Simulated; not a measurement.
# Co6Lu2, PBE with spin-orbit coupling: a self-consistent calculation at fixed positions

Program: an electronic-structure code (development build), plane waves with its own PAW datasets. The cell is a known structure type with other elements put in, at an estimated volume. It was generated, and needn't be a real material.

## Input

Lengths are in Å, energies in eV and positions fractional. Keys for the starting density, mixing and convergence are left out.

```yaml
crystal:
  lattice:
    - [3.796693, 3.796693, 0.0]
    - [0.0, 3.796693, 3.796693]
    - [3.796693, 0.0, 3.796693]
  atoms:
    - { symbol: Co, position: [0.0, 0.5, 0.0], spin: 3, spin_axis: [0.62742, -0.22829, -0.74447] }
    - { symbol: Co, position: [0.5, 0.0, 0.5], spin: 3, spin_axis: [0.62742, -0.22829, -0.74447] }
    - { symbol: Co, position: [0.0, 0.0, 0.5], spin: 3, spin_axis: [0.62742, -0.22829, -0.74447] }
    - { symbol: Co, position: [0.5, 0.5, 0.0], spin: 3, spin_axis: [0.62742, -0.22829, -0.74447] }
    - { symbol: Co, position: [0.0, 0.5, 0.5], spin: 3, spin_axis: [0.62742, -0.22829, -0.74447] }
    - { symbol: Co, position: [0.5, 0.0, 0.0], spin: 3, spin_axis: [0.62742, -0.22829, -0.74447] }
    - { symbol: Lu, position: [0.0, 0.0, 0.0] }
    - { symbol: Lu, position: [0.5, 0.5, 0.5] }
kpoints:
  mp_grid: { grid: [4, 4, 4], shift: [0.0, 0.0, 0.0] }
magnetization:
  noncollinear: true
  spin_orbit: true
scf:
  occupations: { method: fermi_dirac }
hamiltonian:
  pseudopotentials: { kind: paw_fr }
  xc: pbe
basis:
  ecutwfc: 420
```

## Result

- Free energy: -60257.1754 eV per cell, -7532.1469 eV per atom (its zero depends on the PAW datasets)
- Energy extrapolated to zero smearing: -60257.0007 eV per cell
- Valence electrons: 152
- k-points at the start of the run: 36
- Spin: spinor wavefunctions
- Total spin moment of the cell: about (4.4, -1.6, -5.3) μB

Electrons near each atom are the smooth valence density's integral over a sphere (radii in Å: Co 1.39, Lu 1.40). The spheres may overlap, only waves up to 11 Å⁻¹ are summed, and the values aren't ionic charges. The spin moments are the program's own, under a smooth weight round each atom that overlaps its neighbours', so an atom can show some of a neighbour's spin and they needn't add up to the total.

| Atom | Electrons | Spin moment (x, y, z), μB |
|---|---|---|
| Co 1 | 16.81 | 0.77, -0.28, -0.92 |
| Co 2 | 16.81 | 0.77, -0.28, -0.92 |
| Co 3 | 16.81 | 0.77, -0.28, -0.92 |
| Co 4 | 16.81 | 0.77, -0.28, -0.92 |
| Co 5 | 16.81 | 0.77, -0.28, -0.92 |
| Co 6 | 16.81 | 0.77, -0.28, -0.92 |
| Lu 7 | 23.50 | -0.06, 0.02, 0.08 |
| Lu 8 | 23.50 | -0.06, 0.02, 0.08 |

Long-wave Fourier components of the smooth valence density, as the integral over the cell of the density times exp(-iG·r), in electrons:

| h k l | d, Å | Re | Im |
|---|---|---|---|
| 0 1 1 | 3.797 | 11.0 | 0.00 |
| 1 0 1 | 3.797 | 11.0 | 0.00 |
| 1 1 0 | 3.797 | 11.0 | 0.00 |
| 1 2 1 | 2.685 | 8.42 | 0.00 |
| 2 1 1 | 2.685 | 8.42 | 0.00 |
| 0 1 -1 | 2.685 | 8.42 | 0.00 |
| 1 0 -1 | 2.685 | 8.42 | 0.00 |
| 1 1 2 | 2.685 | 8.42 | 0.00 |
| 1 -1 0 | 2.685 | 8.42 | 0.00 |
| 0 0 2 | 2.192 | 89.0 | 0.00 |
| 0 2 0 | 2.192 | 89.0 | 0.00 |
| 2 0 0 | 2.192 | 89.0 | 0.00 |
| 2 2 2 | 2.192 | 89.0 | 0.00 |
| 0 2 2 | 1.898 | 78.3 | 0.00 |

This state isn't known to be the ground state.
